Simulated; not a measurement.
# MnO3Ba, HSE06: a self-consistent calculation at fixed positions

Program: an electronic-structure code (development build), plane waves with its own PAW datasets. The cell is a known structure type with other elements put in, at an estimated volume. It was generated, and needn't be a real material.

## Input

Lengths are in Å, energies in eV and positions fractional. Keys for the starting density, mixing and convergence are left out.

```yaml
crystal:
  lattice:
    - [4.098179, 0.0, 0.0]
    - [0.0, 4.098179, 0.0]
    - [0.0, 0.0, 4.098179]
  atoms:
    - { symbol: Mn, position: [0.5, 0.5, 0.5], spin: 4.5 }
    - { symbol: O, position: [0.5, 0.5, 0.0] }
    - { symbol: O, position: [0.0, 0.5, 0.5] }
    - { symbol: O, position: [0.5, 0.0, 0.5] }
    - { symbol: Ba, position: [0.0, 0.0, 0.0] }
kpoints:
  mp_grid: { grid: [3, 3, 3], shift: [0, 0, 0] }
magnetization:
  spin_polarized: true
scf:
  occupations: { method: fermi_dirac, width: 0.1035 }
hamiltonian:
  pseudopotentials: { kind: paw }
  xc: hse06
basis:
  ecutwfc: 420
```

## Result

The hybrid ran on the mesh above. Its free energy and density were then corrected to a 5×5×5 mesh, by adding the change that a PBE run showed between the two meshes.

- Free energy: -11556.3967 eV per cell, -2311.2793 eV per atom (its zero depends on the PAW datasets)
- Valence electrons: 43
- Spin: collinear
- Total spin moment of the cell: about 3.9 μB

Electrons near each atom are the smooth valence density's integral over a sphere (radii in Å: Mn 1.40, O 0.95, Ba 1.40). The spheres may overlap, only waves up to 11 Å⁻¹ are summed, and the values aren't ionic charges. The spin moments are the program's own, from other spheres that don't overlap.

| Atom | Electrons | Spin moment, μB |
|---|---|---|
| Mn 1 | 14.54 | 3.25 |
| O 2 | 5.60 | 0.19 |
| O 3 | 5.60 | 0.19 |
| O 4 | 5.64 | -0.08 |
| Ba 5 | 7.38 | 0.00 |

Long-wave Fourier components of the smooth valence density, as its integral over the cell times exp(-iG·r), in electrons:

| h k l | d, Å | Re | Im |
|---|---|---|---|
| 0 0 1 | 4.098 | -11.7 | 0.00 |
| 0 1 0 | 4.098 | -11.5 | 0.00 |
| 1 0 0 | 4.098 | -11.7 | 0.00 |
| 0 1 1 | 2.898 | 8.71 | 0.00 |
| 0 1 -1 | 2.898 | 8.71 | 0.00 |
| 1 0 1 | 2.898 | 8.75 | 0.00 |
| 1 0 -1 | 2.898 | 8.75 | 0.00 |
| 1 1 0 | 2.898 | 8.71 | 0.00 |
| 1 -1 0 | 2.898 | 8.71 | 0.00 |
| 1 1 1 | 2.366 | 4.37 | 0.00 |
| 1 1 -1 | 2.366 | 4.37 | 0.00 |
| 1 -1 1 | 2.366 | 4.37 | 0.00 |
| 1 -1 -1 | 2.366 | 4.37 | 0.00 |
| 0 0 2 | 2.049 | 18.0 | 0.00 |

This state isn't known to be the ground state.
